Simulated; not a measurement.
# La2Sb2, HSE06: a self-consistent calculation at fixed positions

Program: an electronic-structure code (development build), plane waves with its own PAW datasets. The cell is a known structure type with other elements put in, then strained and with its atoms displaced. It was generated, and needn't be a real material.

## Input

Lengths are in Å, energies in eV and positions fractional. Keys for the starting density, mixing and convergence are left out.

```yaml
crystal:
  lattice:
    - [4.508909, -0.050438, 0.166283]
    - [-2.298135, 4.103058, -0.09228]
    - [0.23129, -0.014677, 6.563312]
  atoms:
    - { symbol: La, position: [0.00163, 0.017446, 0.990328] }
    - { symbol: La, position: [0.017194, 0.995081, 0.501207] }
    - { symbol: Sb, position: [0.338771, 0.676298, 0.273984] }
    - { symbol: Sb, position: [0.660014, 0.337693, 0.74505] }
kpoints:
  mp_grid: { grid: [3, 3, 2], shift: [0, 0, 0] }
magnetization:
  spin_polarized: false
scf:
  occupations: { method: fermi_dirac }
hamiltonian:
  pseudopotentials: { kind: paw }
  xc: hse06
basis:
  ecutwfc: 420
```

## Result

The hybrid ran on the mesh above. Its free energy and density were then corrected to a 5×5×3 mesh, by adding the change that a PBE run showed between the two meshes.

- Free energy: -25489.6174 eV per cell, -6372.4043 eV per atom (its zero depends on the PAW datasets)
- Valence electrons: 52
- k-points at the start of the run: 10
- Spin: not polarised

Electrons near each atom are the smooth valence density's integral over a sphere (radii in Å: La 1.40, Sb 1.40). The spheres may overlap, only waves up to 11 Å⁻¹ are summed, and the values aren't ionic charges.

| Atom | Electrons |
|---|---|
| La 1 | 8.27 |
| La 2 | 8.35 |
| Sb 3 | 13.37 |
| Sb 4 | 13.40 |

Long-wave Fourier components of the smooth valence density, as its integral over the cell times exp(-iG·r), in electrons:

| h k l | d, Å | Re | Im |
|---|---|---|---|
| 0 0 1 | 6.550 | -2.44 | 0.73 |
| 0 1 0 | 4.077 | 1.25 | -0.01 |
| 1 -1 0 | 3.976 | 1.12 | -0.76 |
| 1 0 0 | 3.904 | -0.09 | -0.73 |
| 1 -1 1 | 3.502 | 18.5 | 1.31 |
| 0 1 -1 | 3.466 | -16.7 | -1.31 |
| 0 1 1 | 3.456 | 18.1 | -2.27 |
| 1 0 1 | 3.447 | -15.8 | 1.72 |
| 1 -1 -1 | 3.305 | -15.8 | -0.96 |
| 0 0 2 | 3.275 | -9.71 | 2.73 |
| 1 0 -1 | 3.267 | 16.9 | 1.24 |
| 1 -1 2 | 2.613 | 10.9 | -0.17 |
| 1 0 2 | 2.588 | 16.3 | -1.23 |
| 0 1 -2 | 2.557 | 15.4 | 0.19 |

This state isn't known to be the ground state.
